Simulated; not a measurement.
# IrO6Ba2Sr, PBEsol: a self-consistent calculation at fixed positions

Program: an electronic-structure code (development build), plane waves with its own PAW datasets. The cell is strained, with displaced atoms. It was generated, and needn't be a real material.

## Input

Lengths are in Å, energies in eV and positions fractional. Keys for the starting density, mixing and convergence are left out.

```yaml
crystal:
  lattice:
    - [6.116507, -0.026823, 0.01581]
    - [2.990427, 5.413449, 0.035677]
    - [3.01905, 1.804369, 5.102764]
  atoms:
    - { symbol: Ir, position: [0.486634, 0.486415, 0.505925] }
    - { symbol: O, position: [0.723228, 0.731551, 0.268817] }
    - { symbol: O, position: [0.29007, 0.738392, 0.695116] }
    - { symbol: O, position: [0.733565, 0.287286, 0.704253] }
    - { symbol: O, position: [0.290683, 0.26249, 0.734006] }
    - { symbol: O, position: [0.271753, 0.746515, 0.274989] }
    - { symbol: O, position: [0.717923, 0.280125, 0.271964] }
    - { symbol: Ba, position: [0.257273, 0.25183, 0.250251] }
    - { symbol: Ba, position: [0.748758, 0.763853, 0.742414] }
    - { symbol: Sr, position: [0.985808, 0.004, 0.02121] }
kpoints:
  mp_grid: { grid: [4, 4, 4], shift: [0.0, 0.5, 0.0] }
magnetization:
  spin_polarized: false
scf:
  occupations: { method: fermi_dirac }
  lower_state_search: "off"
hamiltonian:
  pseudopotentials: { kind: paw }
  xc: pbesol
basis:
  ecutwfc: 420
```

## Result

- Free energy: -30386.4739 eV per cell, -3038.6474 eV per atom (its zero depends on the PAW datasets)
- Energy extrapolated to zero smearing: -30386.3305 eV per cell
- Valence electrons: 83
- k-points at the start of the run: 32
- Spin: not polarised

Electrons near each atom are the smooth valence density's integral over a sphere (radii in Å: Ir 1.40, O 0.95, Ba 1.40, Sr 1.40). The spheres may overlap, only waves up to 11 Å⁻¹ are summed, and the values aren't ionic charges.

| Atom | Electrons |
|---|---|
| Ir 1 | 16.69 |
| O 2 | 5.57 |
| O 3 | 5.58 |
| O 4 | 5.59 |
| O 5 | 5.68 |
| O 6 | 5.60 |
| O 7 | 5.62 |
| Ba 8 | 7.29 |
| Ba 9 | 7.29 |
| Sr 10 | 8.25 |

Long-wave Fourier components of the smooth valence density, as its integral over the cell times exp(-iG·r), in electrons:

| h k l | d, Å | Re | Im |
|---|---|---|---|
| 0 1 0 | 5.102 | -9.65 | -1.04 |
| 0 0 1 | 5.085 | -12.9 | -0.98 |
| 1 0 0 | 5.069 | -12.7 | -0.20 |
| 1 1 1 | 5.003 | -12.1 | -1.98 |
| 0 1 1 | 4.436 | 19.2 | -0.92 |
| 1 0 1 | 4.381 | 19.1 | 0.05 |
| 1 1 0 | 4.341 | 18.7 | 1.37 |
| 1 -1 0 | 3.137 | 13.9 | -0.90 |
| 1 0 -1 | 3.115 | 14.1 | 2.60 |
| 0 1 -1 | 3.110 | 13.5 | 0.98 |
| 1 1 2 | 3.098 | 14.2 | -1.71 |
| 1 2 1 | 3.091 | 13.0 | -0.02 |
| 2 1 1 | 3.058 | 13.5 | 3.01 |
| 1 -1 -1 | 2.677 | -1.80 | 0.44 |

This state isn't known to be the ground state.
